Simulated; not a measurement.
# H8Na2Ga2, a composed functional: a self-consistent calculation at fixed positions

Program: an electronic-structure code (development build), plane waves with its own PAW datasets. The cell is a slab in vacuum. It was generated, and needn't be a real material.

## Input

Lengths are in Å, energies in eV and positions fractional. Keys for the starting density, mixing and convergence are left out.

```yaml
crystal:
  lattice:
    - [4.676045, 0.0, 0.0]
    - [0.532117, -4.735434, 0.0]
    - [0.0, 0.0, 15.796081]
  atoms:
    - { symbol: H, position: [0.216479, 0.189002, 0.099544] }
    - { symbol: H, position: [0.782952, 0.869709, 0.347126] }
    - { symbol: H, position: [0.169314, 0.191515, 0.33198] }
    - { symbol: H, position: [0.827733, 0.805278, 0.117567] }
    - { symbol: H, position: [0.29921, 0.702831, 0.026479] }
    - { symbol: H, position: [0.688896, 0.315296, 0.25621] }
    - { symbol: H, position: [0.658803, 0.370697, 0.405393] }
    - { symbol: H, position: [0.291764, 0.712035, 0.196325] }
    - { symbol: Na, position: [0.636422, 0.36892, 0.098532] }
    - { symbol: Na, position: [0.372329, 0.658672, 0.336212] }
    - { symbol: Ga, position: [0.139373, 0.85187, 0.101416] }
    - { symbol: Ga, position: [0.813832, 0.184908, 0.323455] }
kpoints:
  mp_grid: { grid: [4, 4, 1], shift: [0.0, 0.5, 0.0] }
magnetization:
  spin_polarized: false
scf:
  occupations: { method: fermi_dirac, width: 0.0285 }
  lower_state_search: "off"
hamiltonian:
  pseudopotentials: { kind: paw }
  xc: { exchange: r2scan, correlation: pbesol }
basis:
  ecutwfc: 500
```

## Result

- Free energy: -10702.0124 eV per cell, -891.8344 eV per atom (its zero depends on the PAW datasets)
- Energy extrapolated to zero smearing: -10702.0124 eV per cell
- Valence electrons: 52
- k-points at the start of the run: 8
- Spin: not polarised

Electrons near each atom are the smooth valence density's integral over a sphere (radii in Å: H 0.66, Na 1.40, Ga 1.40). The spheres may overlap, only waves up to 11 Å⁻¹ are summed, and the values aren't ionic charges.

| Atom | Electrons |
|---|---|
| H 1 | 0.67 |
| H 2 | 0.70 |
| H 3 | 0.67 |
| H 4 | 0.71 |
| H 5 | 0.71 |
| H 6 | 0.84 |
| H 7 | 0.67 |
| H 8 | 0.65 |
| Na 9 | 8.17 |
| Na 10 | 8.20 |
| Ga 11 | 12.50 |
| Ga 12 | 12.73 |

Long-wave Fourier components of the smooth valence density, as the integral over the cell of the density times exp(-iG·r), in electrons:

| h k l | d, Å | Re | Im |
|---|---|---|---|
| 0 0 1 | 15.796 | 8.06 | -37.4 |
| 0 0 2 | 7.898 | -5.94 | -2.51 |
| 0 0 3 | 5.265 | 14.2 | -18.2 |
| 0 1 0 | 4.735 | 1.67 | -0.39 |
| 1 0 0 | 4.647 | 0.82 | 1.76 |
| 0 1 1 | 4.536 | -0.46 | 4.06 |
| 0 1 -1 | 4.536 | 3.29 | 6.90 |
| 1 0 1 | 4.458 | 5.53 | -6.40 |
| 1 0 -1 | 4.458 | -0.40 | -5.35 |
| 0 1 2 | 4.061 | 6.11 | 2.67 |
| 0 1 -2 | 4.061 | -7.37 | 5.89 |
| 1 0 2 | 4.005 | -6.94 | -7.95 |
| 1 0 -2 | 4.005 | 7.38 | -1.22 |
| 0 0 4 | 3.949 | -22.7 | -27.4 |

This state isn't known to be the ground state.
